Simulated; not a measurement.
# Se4Ti4, revPBE: a self-consistent calculation at fixed positions

Program: an electronic-structure code (development build), plane waves with its own PAW datasets. The cell is a known structure type with other elements put in, then strained and with its atoms displaced. It was generated, and needn't be a real material.

## Input

Lengths are in Å, energies in eV and positions fractional. Keys for the starting density, mixing and convergence are left out.

```yaml
crystal:
  lattice:
    - [1.869196, 3.249873, -0.014316]
    - [-1.883555, 3.258164, -0.010494]
    - [-0.012879, -0.048272, 12.728762]
  atoms:
    - { symbol: Se, position: [0.023193, 0.039707, 8.5e-05] }
    - { symbol: Se, position: [0.026327, 0.984206, 0.49277] }
    - { symbol: Se, position: [0.362197, 0.306015, 0.752968] }
    - { symbol: Se, position: [0.674967, 0.694549, 0.247427] }
    - { symbol: Ti, position: [0.344134, 0.348226, 0.131603] }
    - { symbol: Ti, position: [0.710251, 0.647555, 0.622602] }
    - { symbol: Ti, position: [0.367425, 0.294644, 0.380668] }
    - { symbol: Ti, position: [0.723903, 0.631144, 0.884531] }
kpoints:
  mp_grid: { grid: [6, 6, 2], shift: [0.5, 0.5, 0.5] }
magnetization:
  spin_polarized: false
scf:
  occupations: { method: fermi_dirac }
  lower_state_search: "off"
hamiltonian:
  pseudopotentials: { kind: paw }
  xc: revpbe
basis:
  ecutwfc: 420
```

## Result

- Free energy: -31911.6491 eV per cell, -3988.9561 eV per atom (its zero depends on the PAW datasets)
- Energy extrapolated to zero smearing: -31911.4763 eV per cell
- Valence electrons: 112
- k-points at the start of the run: 36
- Spin: not polarised

Electrons near each atom are the smooth valence density's integral over a sphere (radii in Å: Se 1.40, Ti 1.40). The spheres may overlap, only waves up to 11 Å⁻¹ are summed, and the values aren't ionic charges.

| Atom | Electrons |
|---|---|
| Se 1 | 15.29 |
| Se 2 | 15.28 |
| Se 3 | 15.17 |
| Se 4 | 15.26 |
| Ti 5 | 10.81 |
| Ti 6 | 10.71 |
| Ti 7 | 10.85 |
| Ti 8 | 10.83 |

Long-wave Fourier components of the smooth valence density, as its integral over the cell times exp(-iG·r), in electrons:

| h k l | d, Å | Re | Im |
|---|---|---|---|
| 0 0 1 | 12.729 | 0.28 | -1.38 |
| 0 0 2 | 6.364 | 1.34 | 1.32 |
| 0 0 3 | 4.243 | -1.76 | -0.25 |
| 0 1 0 | 3.257 | -1.87 | -3.63 |
| 1 1 0 | 3.254 | -7.87 | -1.89 |
| 1 0 0 | 3.245 | -2.66 | 0.90 |
| 0 0 4 | 3.182 | 15.0 | 5.70 |
| 1 1 -1 | 3.158 | 0.31 | -3.71 |
| 0 1 -1 | 3.157 | -6.21 | -0.46 |
| 0 1 1 | 3.154 | 1.28 | -5.46 |
| 1 0 -1 | 3.148 | 1.18 | -1.40 |
| 1 1 1 | 3.147 | -0.36 | -3.78 |
| 1 0 1 | 3.140 | 1.11 | 2.21 |
| 1 1 -2 | 2.906 | 32.1 | -7.20 |

This state isn't known to be the ground state.
